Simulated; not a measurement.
# Ru2Al2NbTe2, revPBE: a self-consistent calculation at fixed positions

Program: an electronic-structure code (development build), plane waves with its own PAW datasets. The cell is a stack of two films. It was generated, and needn't be a real material.

## Input

Lengths are in Å, energies in eV and positions fractional. Keys for the starting density, mixing and convergence are left out.

```yaml
crystal:
  lattice:
    - [4.133534, -0.020578, -0.01295]
    - [-0.023258, 4.708619, -0.023606]
    - [-0.02216, -0.035741, 7.083099]
  atoms:
    - { symbol: Ru, position: [0.956507, 0.3669, 0.304936] }
    - { symbol: Ru, position: [0.438472, 0.877079, 0.303747] }
    - { symbol: Al, position: [0.444248, 0.353628, 0.101743] }
    - { symbol: Nb, position: [0.938548, 0.879652, 0.096064] }
    - { symbol: Al, position: [0.372103, 0.43307, 0.491294] }
    - { symbol: Te, position: [0.88576, 0.680322, 0.683382] }
    - { symbol: Te, position: [0.378238, 0.168699, 0.845278] }
kpoints:
  mp_grid: { grid: [4, 4, 3], shift: [0.0, 0.0, 0.0] }
magnetization:
  spin_polarized: false
scf:
  occupations: { method: tetrahedron }
  lower_state_search: "off"
hamiltonian:
  pseudopotentials: { kind: paw }
  xc: revpbe
basis:
  ecutwfc: 420
```

## Result

- Free energy: -31373.4633 eV per cell, -4481.9233 eV per atom (its zero depends on the PAW datasets)
- Valence electrons: 83
- k-points at the start of the run: 26
- Spin: not polarised

Electrons near each atom are the smooth valence density's integral over a sphere (radii in Å: Ru 1.40, Al 1.40, Nb 1.40, Te 1.40). The spheres may overlap, only waves up to 11 Å⁻¹ are summed, and the values aren't ionic charges.

| Atom | Electrons |
|---|---|
| Ru 1 | 15.37 |
| Ru 2 | 15.20 |
| Al 3 | 3.06 |
| Nb 4 | 11.35 |
| Al 5 | 2.64 |
| Te 6 | 14.13 |
| Te 7 | 14.52 |

Long-wave Fourier components of the smooth valence density, as its integral over the cell times exp(-iG·r), in electrons:

| h k l | d, Å | Re | Im |
|---|---|---|---|
| 0 0 1 | 7.083 | 1.43 | -10.5 |
| 0 1 0 | 4.708 | 6.12 | 4.52 |
| 1 0 0 | 4.133 | 7.10 | 0.24 |
| 0 1 -1 | 3.939 | 9.54 | -1.67 |
| 0 1 1 | 3.903 | 11.7 | -8.46 |
| 1 0 -1 | 3.580 | -1.97 | -0.75 |
| 1 0 1 | 3.560 | -1.96 | -6.94 |
| 0 0 2 | 3.541 | -24.4 | 7.66 |
| 1 -1 0 | 3.122 | -5.03 | -12.2 |
| 1 1 0 | 3.091 | -23.2 | -3.94 |
| 1 -1 1 | 2.858 | 32.1 | 9.40 |
| 1 -1 -1 | 2.854 | -11.2 | -22.4 |
| 1 1 -1 | 2.845 | 20.7 | 18.9 |
| 0 1 -2 | 2.844 | -15.7 | -3.97 |

This state isn't known to be the ground state.
